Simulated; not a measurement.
# Mg2Ti2O6, a composed functional +U: a self-consistent calculation at fixed positions

Program: an electronic-structure code (development build), plane waves with its own PAW datasets. The cell is a slab in vacuum. It was generated, and needn't be a real material.

## Input

Lengths are in Å, energies in eV and positions fractional. Keys for the starting density, mixing and convergence are left out.

```yaml
crystal:
  lattice:
    - [5.056437, 0.0, 0.0]
    - [2.440655, -4.91013, 0.0]
    - [0.0, 0.0, 20.87152168]
  atoms:
    - { symbol: Mg, position: [0.947014, 0.318295, 0.57050063] }
    - { symbol: Mg, position: [0.570787, 0.10469, 0.51315661] }
    - { symbol: Ti, position: [0.890487, 0.417665, 0.40725349], spin: 1.0 }
    - { symbol: Ti, position: [0.258466, 0.676264, 0.46205847], spin: 1.0 }
    - { symbol: O, position: [0.423624, 0.995412, 0.59274651] }
    - { symbol: O, position: [0.542922, 0.791565, 0.44181452] }
    - { symbol: O, position: [0.008934, 0.877368, 0.53112356] }
    - { symbol: O, position: [0.078554, 0.433293, 0.49122404] }
    - { symbol: O, position: [0.629334, 0.250332, 0.42628814] }
    - { symbol: O, position: [0.564615, 0.461907, 0.55581571] }
kpoints:
  mp_grid: { grid: [4, 4, 1], shift: [0.5, 0.5, 0.0] }
magnetization:
  spin_polarized: true
scf:
  occupations: { method: fermi_dirac }
hamiltonian:
  pseudopotentials: { kind: paw }
  xc: { exchange: r2scan, correlation: pbesol }
  hubbard:
    projectors: all-electron-ortho-atomic
    sites: [{ species: Ti, l: d, u: 7.24, j: 0.99 }]
efield:
  axis: 3
  dipole_correction: true
  amplitude: 0.27
basis:
  ecutwfc: 500
```

## Result

- Free energy: -12285.4741 eV per cell, -1228.5474 eV per atom (its zero depends on the PAW datasets)
- Energy extrapolated to zero smearing: -12285.4537 eV per cell
- Valence electrons: 80
- k-points at the start of the run: 8
- Spin: collinear
- Total spin moment of the cell: about 0.0 μB

Electrons near each atom are the smooth valence density's integral over a sphere (radii in Å: Mg 1.40, Ti 1.40, O 0.95). The spheres may overlap, only waves up to 11 Å⁻¹ are summed, and the values aren't ionic charges. The spin moments are the program's own, from other spheres that don't overlap.

| Atom | Electrons | Spin moment, μB |
|---|---|---|
| Mg 1 | 9.59 | 0.00 |
| Mg 2 | 9.49 | 0.00 |
| Ti 3 | 10.82 | 0.84 |
| Ti 4 | 11.28 | 0.57 |
| O 5 | 5.39 | -0.89 |
| O 6 | 5.73 | -0.09 |
| O 7 | 5.66 | -0.32 |
| O 8 | 5.78 | -0.12 |
| O 9 | 5.68 | -0.14 |
| O 10 | 5.58 | -0.58 |

Long-wave Fourier components of the smooth valence density, as its integral over the cell times exp(-iG·r), in electrons:

| h k l | d, Å | Re | Im |
|---|---|---|---|
| 0 0 1 | 20.872 | -73.6 | -2.81 |
| 0 0 2 | 10.436 | 56.3 | 4.41 |
| 0 0 3 | 6.957 | -33.4 | -4.24 |
| 0 0 4 | 5.218 | 11.1 | 2.56 |
| 0 1 0 | 4.910 | -8.48 | -8.53 |
| 0 1 1 | 4.780 | 9.35 | 13.3 |
| 0 1 -1 | 4.780 | 5.58 | 0.84 |
| 1 0 0 | 4.528 | -2.08 | 5.12 |
| 1 1 0 | 4.463 | 1.13 | -5.99 |
| 0 1 2 | 4.443 | -8.85 | -13.4 |
| 0 1 -2 | 4.443 | -0.55 | 6.99 |
| 1 0 1 | 4.425 | 4.57 | -4.91 |
| 1 0 -1 | 4.425 | -0.41 | -3.01 |
| 1 1 1 | 4.364 | -1.39 | 2.40 |

This state isn't known to be the ground state.
